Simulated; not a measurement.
# Cd6Lu2, PBE: a self-consistent calculation at fixed positions

Program: an electronic-structure code (development build), plane waves with its own PAW datasets. The cell matches entry 1524111 of the Crystallography Open Database, at 1.008 times its volume per atom.

## Input

Lengths are in Å, energies in eV and positions fractional. Keys for the starting density, mixing and convergence are left out.

```yaml
crystal:
  lattice:
    - [3.578937, 5.271663, 0.0]
    - [3.578937, -5.271663, 0.0]
    - [0.0, 0.0, -4.782943]
  atoms:
    - { symbol: Cd, position: [0.3079, 0.1179, 0.75] }
    - { symbol: Cd, position: [0.6921, 0.8821, 0.25] }
    - { symbol: Cd, position: [0.1179, 0.3079, 0.25] }
    - { symbol: Cd, position: [0.8821, 0.6921, 0.75] }
    - { symbol: Lu, position: [0.3679, 0.6321, 0.75] }
    - { symbol: Lu, position: [0.6321, 0.3679, 0.25] }
    - { symbol: Cd, position: [0.8249, 0.1751, 0.75] }
    - { symbol: Cd, position: [0.1751, 0.8249, 0.25] }
kpoints:
  mp_grid: { grid: [3, 3, 4], shift: [0.5, 0.5, 0.0] }
magnetization:
  spin_polarized: false
scf:
  occupations: { method: gaussian, width: 0.2427 }
  lower_state_search: "off"
hamiltonian:
  pseudopotentials: { kind: paw }
  xc: pbe
basis:
  ecutwfc: 420
```

## Result

- Free energy: -78993.4053 eV per cell, -9874.1757 eV per atom (its zero depends on the PAW datasets)
- Energy extrapolated to zero smearing: -78993.3560 eV per cell
- Valence electrons: 170
- k-points at the start of the run: 12
- Spin: not polarised

Electrons near each atom are the smooth valence density's integral over a sphere (radii in Å: Cd 1.40, Lu 1.40). The spheres may overlap, only waves up to 11 Å⁻¹ are summed, and the values aren't ionic charges.

| Atom | Electrons |
|---|---|
| Cd 1 | 18.82 |
| Cd 2 | 18.82 |
| Cd 3 | 18.82 |
| Cd 4 | 18.82 |
| Lu 5 | 22.79 |
| Lu 6 | 22.79 |
| Cd 7 | 18.80 |
| Cd 8 | 18.80 |

Long-wave Fourier components of the smooth valence density, as its integral over the cell times exp(-iG·r), in electrons:

| h k l | d, Å | Re | Im |
|---|---|---|---|
| 0 1 0 | 5.922 | -0.22 | 0.00 |
| 1 0 0 | 5.922 | -0.22 | 0.00 |
| 1 -1 0 | 5.272 | 1.29 | 0.00 |
| 0 1 1 | 3.721 | -8.92 | 0.00 |
| 0 1 -1 | 3.721 | 8.92 | 0.00 |
| 1 0 1 | 3.721 | 8.92 | 0.00 |
| 1 0 -1 | 3.721 | -8.92 | 0.00 |
| 1 1 0 | 3.579 | 14.0 | 0.00 |
| 1 -1 1 | 3.542 | -5.84 | 0.00 |
| 1 -1 -1 | 3.542 | 5.84 | 0.00 |
| 1 -2 0 | 3.155 | -2.37 | 0.00 |
| 2 -1 0 | 3.155 | -2.37 | 0.00 |
| 0 2 0 | 2.961 | -36.3 | 0.00 |
| 2 0 0 | 2.961 | -36.3 | 0.00 |

This state isn't known to be the ground state.
